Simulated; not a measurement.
# Sr2NBr, B3LYP5: a self-consistent calculation at fixed positions

Program: an electronic-structure code (development build), plane waves with its own PAW datasets. The cell is strained, with displaced atoms. It was generated, and needn't be a real material.

## Input

Lengths are in Å, energies in eV and positions fractional. Keys for the starting density, mixing and convergence are left out.

```yaml
crystal:
  lattice:
    - [3.861506, 0.008534, 0.026332]
    - [-1.923362, 3.376416, -0.066046]
    - [0.043816, -2.366816, 7.312131]
  atoms:
    - { symbol: Sr, position: [0.210718, 0.412163, 0.67782] }
    - { symbol: Sr, position: [0.777302, 0.566637, 0.318275] }
    - { symbol: "N", position: [0.500825, 0.026603, 0.492628] }
    - { symbol: Br, position: [0.984388, 0.013343, 0.987518] }
kpoints:
  mp_grid: { grid: [3, 3, 2], shift: [0, 0, 0] }
magnetization:
  spin_polarized: false
scf:
  occupations: { method: gaussian, width: 0.0743 }
hamiltonian:
  pseudopotentials: { kind: paw }
  xc: b3lyp5
basis:
  ecutwfc: 420
```

## Result

The hybrid ran on the mesh above. Its free energy and density were then corrected to a 5×6×3 mesh, by adding the change that a BLYP run showed between the two meshes.

- Free energy: -10284.1548 eV per cell, -2571.0387 eV per atom (its zero depends on the PAW datasets)
- Valence electrons: 32
- k-points at the start of the run: 10
- Spin: not polarised

Electrons near each atom are the smooth valence density's integral over a sphere (radii in Å: Sr 1.40, N 1.02, Br 1.40). The spheres may overlap, only waves up to 11 Å⁻¹ are summed, and the values aren't ionic charges.

| Atom | Electrons |
|---|---|
| Sr 1 | 8.16 |
| Sr 2 | 8.14 |
| N 3 | 4.77 |
| Br 4 | 6.18 |

Long-wave Fourier components of the smooth valence density, as the integral over the cell of the density times exp(-iG·r), in electrons:

| h k l | d, Å | Re | Im |
|---|---|---|---|
| 0 0 1 | 7.274 | -6.15 | 0.16 |
| 0 0 2 | 3.637 | 0.86 | 0.84 |
| 0 1 -1 | 3.356 | -0.94 | 0.28 |
| 1 0 0 | 3.319 | 1.60 | 0.44 |
| 1 -1 0 | 3.294 | 2.24 | -0.10 |
| 1 -1 1 | 3.224 | -3.03 | 1.82 |
| 1 0 -1 | 3.214 | -2.71 | -0.39 |
| 0 1 0 | 3.200 | -1.88 | -1.51 |
| 0 1 -2 | 2.914 | 14.5 | -1.25 |
| 1 0 1 | 2.856 | 13.1 | 0.97 |
| 1 -1 -1 | 2.818 | 12.5 | 0.41 |
| 1 -1 2 | 2.691 | 3.69 | -0.04 |
| 1 0 -2 | 2.667 | 4.08 | 0.23 |
| 0 1 1 | 2.632 | 5.36 | 0.84 |

This state isn't known to be the ground state.
